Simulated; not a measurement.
# O3BrK, PBE0: a self-consistent calculation at fixed positions

Program: an electronic-structure code (development build), plane waves with its own PAW datasets. The cell is a known structure type with other elements put in, at an estimated volume. It was generated, and needn't be a real material.

## Input

Lengths are in Å, energies in eV and positions fractional. Keys for the starting density, mixing and convergence are left out.

```yaml
crystal:
  lattice:
    - [4.384669, 0.0, 0.0]
    - [0.366904, 4.369287, 0.0]
    - [0.366904, 0.337382, 4.356245]
  atoms:
    - { symbol: O, position: [0.625, 0.625, 0.125] }
    - { symbol: O, position: [0.125, 0.625, 0.625] }
    - { symbol: O, position: [0.625, 0.125, 0.625] }
    - { symbol: Br, position: [0.5, 0.5, 0.5] }
    - { symbol: K, position: [0.0, 0.0, 0.0] }
kpoints:
  mp_grid: { grid: [3, 3, 3], shift: [0, 0, 0] }
magnetization:
  spin_polarized: false
scf:
  occupations: { method: methfessel_paxton, width: 0.099 }
hamiltonian:
  pseudopotentials: { kind: paw }
  xc: pbe0
basis:
  ecutwfc: 420
```

## Result

The hybrid ran on the mesh above. Its free energy and density were then corrected to a 4×4×4 mesh, by adding the change that a PBE run showed between the two meshes.

- Free energy: -6018.7650 eV per cell, -1203.7530 eV per atom (its zero depends on the PAW datasets)
- Valence electrons: 34
- k-points at the start of the run: 6
- Spin: not polarised

Electrons near each atom are the smooth valence density's integral over a sphere (radii in Å: O 0.95, Br 1.40, K 1.40). The spheres may overlap, only waves up to 11 Å⁻¹ are summed, and the values aren't ionic charges.

| Atom | Electrons |
|---|---|
| O 1 | 5.64 |
| O 2 | 5.64 |
| O 3 | 5.64 |
| Br 4 | 7.38 |
| K 5 | 7.91 |

Long-wave Fourier components of the smooth valence density, as its integral over the cell times exp(-iG·r), in electrons:

| h k l | d, Å | Re | Im |
|---|---|---|---|
| 0 0 1 | 4.356 | -1.32 | 3.84 |
| 0 1 0 | 4.356 | -1.32 | 3.84 |
| 1 0 0 | 4.356 | -1.32 | 3.84 |
| 0 1 1 | 3.207 | 8.20 | 4.44 |
| 1 0 1 | 3.207 | 8.20 | 4.44 |
| 1 1 0 | 3.207 | 8.20 | 4.44 |
| 0 1 -1 | 2.968 | 2.91 | 0.00 |
| 1 0 -1 | 2.968 | 2.91 | 0.00 |
| 1 -1 0 | 2.968 | 2.91 | 0.00 |
| 1 1 1 | 2.735 | -6.05 | -8.67 |
| 1 1 -1 | 2.453 | 10.5 | -8.05 |
| 1 -1 1 | 2.453 | 10.5 | -8.05 |
| 1 -1 -1 | 2.453 | 10.5 | 8.05 |
| 0 0 2 | 2.178 | 4.53 | -10.2 |

This state isn't known to be the ground state.
